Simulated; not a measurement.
# ZrGaNi2, RPBE: a self-consistent calculation at fixed positions

Program: an electronic-structure code (development build), plane waves with its own PAW datasets. The cell is a known structure type with other elements put in, at an estimated volume. It was generated, and needn't be a real material.

## Input

Lengths are in Å, energies in eV and positions fractional. Keys for the starting density, mixing and convergence are left out.

```yaml
crystal:
  lattice:
    - [0.0, 2.935617, 2.935617]
    - [2.935617, 0.0, 2.935617]
    - [2.935617, 2.935617, 0.0]
  atoms:
    - { symbol: Zr, position: [0.5, 0.5, 0.5] }
    - { symbol: Ga, position: [0.0, 0.0, 0.0] }
    - { symbol: Ni, position: [0.25, 0.25, 0.25] }
    - { symbol: Ni, position: [0.75, 0.75, 0.75] }
kpoints:
  mp_grid: { grid: [5, 5, 5], shift: [0.0, 0.0, 0.0] }
magnetization:
  spin_polarized: false
scf:
  occupations: { method: tetrahedron }
  lower_state_search: "off"
hamiltonian:
  pseudopotentials: { kind: paw }
  xc: rpbe
basis:
  ecutwfc: 420
```

## Result

- Free energy: -19670.2127 eV per cell, -4917.5532 eV per atom (its zero depends on the PAW datasets)
- Valence electrons: 61
- k-points at the start of the run: 10
- Spin: not polarised

Electrons near each atom are the smooth valence density's integral over a sphere (radii in Å: Zr 1.40, Ga 1.40, Ni 1.38). The spheres may overlap, only waves up to 11 Å⁻¹ are summed, and the values aren't ionic charges.

| Atom | Electrons |
|---|---|
| Zr 1 | 10.69 |
| Ga 2 | 12.69 |
| Ni 3 | 18.22 |
| Ni 4 | 18.22 |

Long-wave Fourier components of the smooth valence density, as its integral over the cell times exp(-iG·r), in electrons:

| h k l | d, Å | Re | Im |
|---|---|---|---|
| 0 0 1 | 3.390 | 2.90 | 0.00 |
| 0 1 0 | 3.390 | 2.90 | 0.00 |
| 1 0 0 | 3.390 | 2.90 | 0.00 |
| 1 1 1 | 3.390 | 2.90 | 0.00 |
| 0 1 1 | 2.936 | -12.2 | 0.00 |
| 1 0 1 | 2.936 | -12.2 | 0.00 |
| 1 1 0 | 2.936 | -12.2 | 0.00 |
| 0 1 -1 | 2.076 | 32.1 | 0.00 |
| 1 0 -1 | 2.076 | 32.1 | 0.00 |
| 1 1 2 | 2.076 | 32.1 | 0.00 |
| 1 2 1 | 2.076 | 32.1 | 0.00 |
| 1 -1 0 | 2.076 | 32.1 | 0.00 |
| 2 1 1 | 2.076 | 32.1 | 0.00 |
| 0 1 2 | 1.770 | 3.87 | 0.00 |

This state isn't known to be the ground state.
